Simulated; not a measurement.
# Sc4O8Cu4, PBE +U: a self-consistent calculation at fixed positions

Program: an electronic-structure code (development build), plane waves with its own PAW datasets. The cell matches entry 1531592 of the Crystallography Open Database, at 0.974 times its volume per atom.

## Input

Lengths are in Å, energies in eV and positions fractional. Keys for the starting density, mixing and convergence are left out.

```yaml
crystal:
  lattice:
    - [6.41548086, 0.0, 0.0]
    - [-1.60387022, 2.77798349, 0.0]
    - [0.0, 0.0, 11.26638918]
  atoms:
    - { symbol: Sc, position: [0.0, 0.0, 0.0] }
    - { symbol: Sc, position: [0.5, 0.0, 0.0] }
    - { symbol: Sc, position: [0.0, 0.0, 0.5] }
    - { symbol: Sc, position: [0.5, 0.0, 0.5] }
    - { symbol: O, position: [0.16665, 0.6667, 0.0894] }
    - { symbol: O, position: [0.66665, 0.6667, 0.0894] }
    - { symbol: O, position: [0.3333, 0.3333, 0.5894] }
    - { symbol: O, position: [0.8333, 0.3333, 0.5894] }
    - { symbol: O, position: [0.16665, 0.6667, 0.4106] }
    - { symbol: O, position: [0.66665, 0.6667, 0.4106] }
    - { symbol: O, position: [0.33335, 0.3334, 0.9106] }
    - { symbol: O, position: [0.83335, 0.3334, 0.9106] }
    - { symbol: Cu, position: [0.16665, 0.6667, 0.25] }
    - { symbol: Cu, position: [0.66665, 0.6667, 0.25] }
    - { symbol: Cu, position: [0.3333, 0.3333, 0.75] }
    - { symbol: Cu, position: [0.8333, 0.3333, 0.75] }
kpoints:
  mp_grid: { grid: [3, 6, 2], shift: [0.5, 0.0, 0.5] }
magnetization:
  spin_polarized: true
scf:
  occupations: { method: fermi_dirac, width: 0.0212 }
hamiltonian:
  pseudopotentials: { kind: paw }
  xc: pbe
  hubbard:
    projectors: all-electron-ortho-atomic
    sites: [{ species: Cu, l: d, u_eff: 4.86 }]
basis:
  ecutwfc: 420
```

## Result

- Free energy: -39598.7388 eV per cell, -2474.9212 eV per atom (its zero depends on the PAW datasets)
- Energy extrapolated to zero smearing: -39598.7388 eV per cell
- Valence electrons: 168
- k-points at the start of the run: 18
- Spin: collinear, with every site's spin moment under 0.01 μB

Electrons near each atom are the smooth valence density's integral over a sphere (radii in Å: Sc 1.40, O 0.95, Cu 1.40). The spheres may overlap, only waves up to 11 Å⁻¹ are summed, and the values aren't ionic charges.

| Atom | Electrons |
|---|---|
| Sc 1 | 10.03 |
| Sc 2 | 10.03 |
| Sc 3 | 10.03 |
| Sc 4 | 10.03 |
| O 5 | 5.80 |
| O 6 | 5.80 |
| O 7 | 5.80 |
| O 8 | 5.80 |
| O 9 | 5.80 |
| O 10 | 5.80 |
| O 11 | 5.80 |
| O 12 | 5.80 |
| Cu 13 | 19.15 |
| Cu 14 | 19.15 |
| Cu 15 | 19.15 |
| Cu 16 | 19.15 |

Long-wave Fourier components of the smooth valence density, as its integral over the cell times exp(-iG·r), in electrons:

| h k l | d, Å | Re | Im |
|---|---|---|---|
| 0 0 2 | 5.633 | -14.3 | 0.00 |
| 0 0 4 | 2.817 | 59.3 | 0.00 |
| 2 -1 0 | 2.778 | -21.8 | -0.01 |
| 2 0 0 | 2.778 | -21.7 | -0.01 |
| 0 1 0 | 2.778 | -21.7 | 0.00 |
| 2 -1 1 | 2.697 | 63.3 | 0.02 |
| 2 -1 -1 | 2.697 | -63.3 | -0.02 |
| 2 0 1 | 2.697 | -63.3 | -0.02 |
| 2 0 -1 | 2.697 | 63.3 | 0.02 |
| 0 1 1 | 2.697 | 63.3 | 0.00 |
| 0 1 -1 | 2.697 | -63.3 | 0.00 |
| 2 -1 2 | 2.491 | 40.9 | 0.01 |
| 2 -1 -2 | 2.491 | 40.9 | 0.01 |
| 2 0 2 | 2.491 | 40.9 | 0.01 |

This state isn't known to be the ground state.
